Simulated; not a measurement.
# Pd4Sb4Se4, PBE: a self-consistent calculation at fixed positions

Program: an electronic-structure code (development build), plane waves with its own PAW datasets. The cell is a known structure type with other elements put in, then strained and with its atoms displaced. It was generated, and needn't be a real material.

## Input

Lengths are in Å, energies in eV and positions fractional. Keys for the starting density, mixing and convergence are left out.

```yaml
crystal:
  lattice:
    - [6.289656, -0.053886, -0.034047]
    - [-0.053886, 6.279595, -0.02617]
    - [-0.034047, -0.02617, 6.415505]
  atoms:
    - { symbol: Pd, position: [0.0161, 0.023899, 0.996969] }
    - { symbol: Pd, position: [0.508892, 0.987363, 0.488573] }
    - { symbol: Pd, position: [0.479124, 0.525365, 0.004404] }
    - { symbol: Pd, position: [0.004335, 0.503088, 0.516509] }
    - { symbol: Sb, position: [0.651828, 0.631792, 0.621387] }
    - { symbol: Sb, position: [0.872436, 0.37325, 0.144932] }
    - { symbol: Sb, position: [0.141277, 0.870164, 0.347986] }
    - { symbol: Sb, position: [0.371112, 0.132183, 0.850257] }
    - { symbol: Se, position: [0.415533, 0.364992, 0.367455] }
    - { symbol: Se, position: [0.11126, 0.677334, 0.865825] }
    - { symbol: Se, position: [0.866143, 0.156075, 0.633504] }
    - { symbol: Se, position: [0.615077, 0.871534, 0.138655] }
kpoints:
  mp_grid: { grid: [3, 3, 3], shift: [0.5, 0.0, 0.0] }
magnetization:
  spin_polarized: false
scf:
  occupations: { method: fermi_dirac }
  lower_state_search: "off"
hamiltonian:
  pseudopotentials: { kind: paw }
  xc: pbe
basis:
  ecutwfc: 420
```

## Result

- Free energy: -75708.9074 eV per cell, -6309.0756 eV per atom (its zero depends on the PAW datasets)
- Energy extrapolated to zero smearing: -75708.8323 eV per cell
- Valence electrons: 196
- k-points at the start of the run: 14
- Spin: not polarised

Electrons near each atom are the smooth valence density's integral over a sphere (radii in Å: Pd 1.40, Sb 1.40, Se 1.40). The spheres may overlap, only waves up to 11 Å⁻¹ are summed, and the values aren't ionic charges.

| Atom | Electrons |
|---|---|
| Pd 1 | 17.60 |
| Pd 2 | 17.60 |
| Pd 3 | 17.39 |
| Pd 4 | 17.54 |
| Sb 5 | 13.13 |
| Sb 6 | 13.02 |
| Sb 7 | 13.07 |
| Sb 8 | 13.06 |
| Se 9 | 15.00 |
| Se 10 | 15.06 |
| Se 11 | 15.00 |
| Se 12 | 15.05 |

Long-wave Fourier components of the smooth valence density, as its integral over the cell times exp(-iG·r), in electrons:

| h k l | d, Å | Re | Im |
|---|---|---|---|
| 0 0 1 | 6.415 | -1.60 | -1.22 |
| 1 0 0 | 6.289 | -1.77 | 0.87 |
| 0 1 0 | 6.279 | 1.84 | 2.45 |
| 1 0 -1 | 4.515 | 2.70 | -17.6 |
| 0 1 -1 | 4.506 | 2.92 | 6.29 |
| 1 -1 0 | 4.482 | -4.62 | -0.70 |
| 0 1 1 | 4.468 | 4.42 | 5.31 |
| 1 0 1 | 4.467 | 3.35 | 2.81 |
| 1 1 0 | 4.405 | 3.04 | -4.03 |
| 1 -1 -1 | 3.677 | 24.3 | 5.10 |
| 1 -1 1 | 3.671 | 29.0 | 0.00 |
| 1 1 -1 | 3.655 | 28.4 | -2.13 |
| 1 1 1 | 3.609 | 25.4 | -2.18 |
| 0 0 2 | 3.208 | 35.3 | -1.54 |

This state isn't known to be the ground state.
